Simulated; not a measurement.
# BaF3K, revPBE: a self-consistent calculation at fixed positions

Program: an electronic-structure code (development build), plane waves with its own PAW datasets. The cell is a known structure type with other elements put in, then strained and with its atoms displaced. It was generated, and needn't be a real material.

## Input

Lengths are in Å, energies in eV and positions fractional. Keys for the starting density, mixing and convergence are left out.

```yaml
crystal:
  lattice:
    - [4.556274, -0.011292, -0.008484]
    - [-0.011292, 4.55366, 0.003146]
    - [-0.008484, 0.003146, 4.55162]
  atoms:
    - { symbol: Ba, position: [0.510203, 0.466911, 0.5005] }
    - { symbol: F, position: [0.988472, 0.489246, 0.498777] }
    - { symbol: F, position: [0.4973, 0.996095, 0.464317] }
    - { symbol: F, position: [0.480994, 0.484789, 0.003658] }
    - { symbol: K, position: [0.984624, 0.027986, 0.993894] }
kpoints:
  mp_grid: { grid: [4, 4, 4], shift: [0.5, 0.0, 0.5] }
magnetization:
  spin_polarized: false
scf:
  occupations: { method: fermi_dirac }
  lower_state_search: "off"
hamiltonian:
  pseudopotentials: { kind: paw }
  xc: revpbe
basis:
  ecutwfc: 420
```

## Result

- Free energy: -9932.4652 eV per cell, -1986.4930 eV per atom (its zero depends on the PAW datasets)
- Energy extrapolated to zero smearing: -9932.4652 eV per cell
- Valence electrons: 40
- k-points at the start of the run: 32
- Spin: not polarised

Electrons near each atom are the smooth valence density's integral over a sphere (radii in Å: Ba 1.40, F 0.96, K 1.40). The spheres may overlap, only waves up to 11 Å⁻¹ are summed, and the values aren't ionic charges.

| Atom | Electrons |
|---|---|
| Ba 1 | 7.85 |
| F 2 | 6.78 |
| F 3 | 6.79 |
| F 4 | 6.78 |
| K 5 | 7.78 |

Long-wave Fourier components of the smooth valence density, as its integral over the cell times exp(-iG·r), in electrons:

| h k l | d, Å | Re | Im |
|---|---|---|---|
| 1 0 0 | 4.556 | -5.99 | 0.60 |
| 0 1 0 | 4.554 | -5.94 | -3.31 |
| 0 0 1 | 4.552 | -5.84 | -1.37 |
| 1 -1 0 | 3.229 | 3.31 | 0.54 |
| 1 0 -1 | 3.226 | 3.57 | -2.31 |
| 0 1 1 | 3.221 | 3.68 | -1.36 |
| 0 1 -1 | 3.217 | 3.55 | 0.52 |
| 1 0 1 | 3.214 | 3.43 | 0.81 |
| 1 1 0 | 3.213 | 3.49 | 0.34 |
| 1 -1 -1 | 2.638 | 17.0 | 0.77 |
| 1 -1 1 | 2.629 | 16.9 | 3.26 |
| 1 1 -1 | 2.627 | 16.9 | 0.04 |
| 1 1 1 | 2.623 | 16.8 | 2.55 |
| 2 0 0 | 2.278 | 18.9 | 2.37 |

This state isn't known to be the ground state.
